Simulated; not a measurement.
# Te2CuAu, HSE06: a self-consistent calculation at fixed positions

Program: an electronic-structure code (development build), plane waves with its own PAW datasets. The cell is a known structure type with other elements put in, then strained and with its atoms displaced. It was generated, and needn't be a real material.

## Input

Lengths are in Å, energies in eV and positions fractional. Keys for the starting density, mixing and convergence are left out.

```yaml
crystal:
  lattice:
    - [3.196913, 0.012853, 0.006733]
    - [0.016684, 4.063624, 0.013964]
    - [0.014837, 0.023704, 6.936459]
  atoms:
    - { symbol: Te, position: [0.499294, 0.502842, 0.794989] }
    - { symbol: Cu, position: [0.489584, 0.984348, 0.538313], spin: 1.0 }
    - { symbol: Au, position: [0.995759, 0.509194, 0.46583] }
    - { symbol: Te, position: [0.014501, 0.015213, 0.218822] }
kpoints:
  mp_grid: { grid: [3, 3, 2], shift: [0, 0, 0] }
magnetization:
  spin_polarized: true
scf:
  occupations: { method: fermi_dirac }
hamiltonian:
  pseudopotentials: { kind: paw }
  xc: hse06
basis:
  ecutwfc: 420
```

## Result

The hybrid ran on the mesh above. Its free energy and density were then corrected to a 6×5×3 mesh, by adding the change that a PBE run showed between the two meshes.

- Free energy: -33745.1390 eV per cell, -8436.2848 eV per atom (its zero depends on the PAW datasets)
- Valence electrons: 70
- k-points at the start of the run: 10
- Spin: collinear, with every site's spin moment under 0.01 μB

Electrons near each atom are the smooth valence density's integral over a sphere (radii in Å: Te 1.40, Cu 1.40, Au 1.40). The spheres may overlap, only waves up to 11 Å⁻¹ are summed, and the values aren't ionic charges.

| Atom | Electrons |
|---|---|
| Te 1 | 14.08 |
| Cu 2 | 18.75 |
| Au 3 | 18.14 |
| Te 4 | 14.12 |

Long-wave Fourier components of the smooth valence density, as its integral over the cell times exp(-iG·r), in electrons:

| h k l | d, Å | Re | Im |
|---|---|---|---|
| 0 0 1 | 6.936 | -27.5 | 0.34 |
| 0 1 0 | 4.064 | 1.78 | 1.54 |
| 0 1 1 | 3.517 | -4.38 | -16.3 |
| 0 1 -1 | 3.496 | -1.65 | 11.5 |
| 0 0 2 | 3.468 | 7.09 | -0.05 |
| 1 0 0 | 3.197 | -2.72 | -1.59 |
| 1 0 1 | 2.908 | 1.59 | -23.0 |
| 1 0 -1 | 2.899 | 2.56 | 23.9 |
| 0 1 2 | 2.647 | 2.08 | -15.9 |
| 0 1 -2 | 2.629 | 2.11 | 20.5 |
| 1 1 0 | 2.522 | -7.33 | -3.47 |
| 1 -1 0 | 2.503 | -7.32 | -0.17 |
| 1 1 1 | 2.376 | 24.1 | 0.36 |
| 1 1 -1 | 2.365 | 25.3 | 2.60 |

This state isn't known to be the ground state.
